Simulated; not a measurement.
# Tm2As4Cu2, a composed functional: a self-consistent calculation at fixed positions

Program: an electronic-structure code (development build), plane waves with its own PAW datasets. The cell matches entry 8100828 of the Crystallography Open Database, at 1.010 times its volume per atom.

## Input

Lengths are in Å, energies in eV and positions fractional. Keys for the starting density, mixing and convergence are left out.

```yaml
crystal:
  lattice:
    - [3.86744, 0.0, 0.0]
    - [0.0, 3.86744, 0.0]
    - [0.0, 0.0, 9.812098]
  atoms:
    - { symbol: Tm, position: [0.25, 0.25, 0.23632] }
    - { symbol: Tm, position: [0.75, 0.75, 0.76368] }
    - { symbol: As, position: [0.75, 0.25, 0.0] }
    - { symbol: As, position: [0.25, 0.75, 0.0] }
    - { symbol: As, position: [0.75, 0.75, 0.33565] }
    - { symbol: As, position: [0.25, 0.25, 0.66435] }
    - { symbol: Cu, position: [0.75, 0.25, 0.5] }
    - { symbol: Cu, position: [0.25, 0.75, 0.5] }
kpoints:
  mp_grid: { grid: [5, 5, 2], shift: [0.0, 0.0, 0.5] }
magnetization:
  spin_polarized: false
scf:
  occupations: { method: fermi_dirac }
  lower_state_search: "off"
hamiltonian:
  pseudopotentials: { kind: paw }
  xc:
    exchange: { pbe: { weight: 1.0, kappa: 0.94, mu: 0.1172 } }
    correlation: pbe
basis:
  ecutwfc: 420
```

## Result

- Free energy: -57932.6785 eV per cell, -7241.5848 eV per atom (its zero depends on the PAW datasets)
- Energy extrapolated to zero smearing: -57932.3157 eV per cell
- Valence electrons: 144
- k-points at the start of the run: 6
- Spin: not polarised

Electrons near each atom are the smooth valence density's integral over a sphere (radii in Å: Tm 1.40, As 1.40, Cu 1.40). The spheres may overlap, only waves up to 11 Å⁻¹ are summed, and the values aren't ionic charges.

| Atom | Electrons |
|---|---|
| Tm 1 | 20.92 |
| Tm 2 | 20.92 |
| As 3 | 14.03 |
| As 4 | 14.03 |
| As 5 | 14.24 |
| As 6 | 14.24 |
| Cu 7 | 18.66 |
| Cu 8 | 18.66 |

Long-wave Fourier components of the smooth valence density, as its integral over the cell times exp(-iG·r), in electrons:

| h k l | d, Å | Re | Im |
|---|---|---|---|
| 0 0 1 | 9.812 | -19.2 | 0.00 |
| 0 0 2 | 4.906 | 8.89 | 0.00 |
| 0 1 1 | 3.598 | -15.2 | 0.00 |
| 0 1 -1 | 3.598 | 15.2 | 0.00 |
| 1 0 1 | 3.598 | -15.2 | 0.00 |
| 1 0 -1 | 3.598 | 15.2 | 0.00 |
| 0 0 3 | 3.271 | 3.60 | 0.00 |
| 0 1 2 | 3.037 | -23.2 | 0.00 |
| 0 1 -2 | 3.037 | 23.2 | 0.00 |
| 1 0 2 | 3.037 | -23.2 | 0.00 |
| 1 0 -2 | 3.037 | 23.2 | 0.00 |
| 1 1 0 | 2.735 | -1.89 | 0.00 |
| 1 -1 0 | 2.735 | 1.89 | 0.00 |
| 1 1 1 | 2.634 | -2.07 | 0.00 |

This state isn't known to be the ground state.
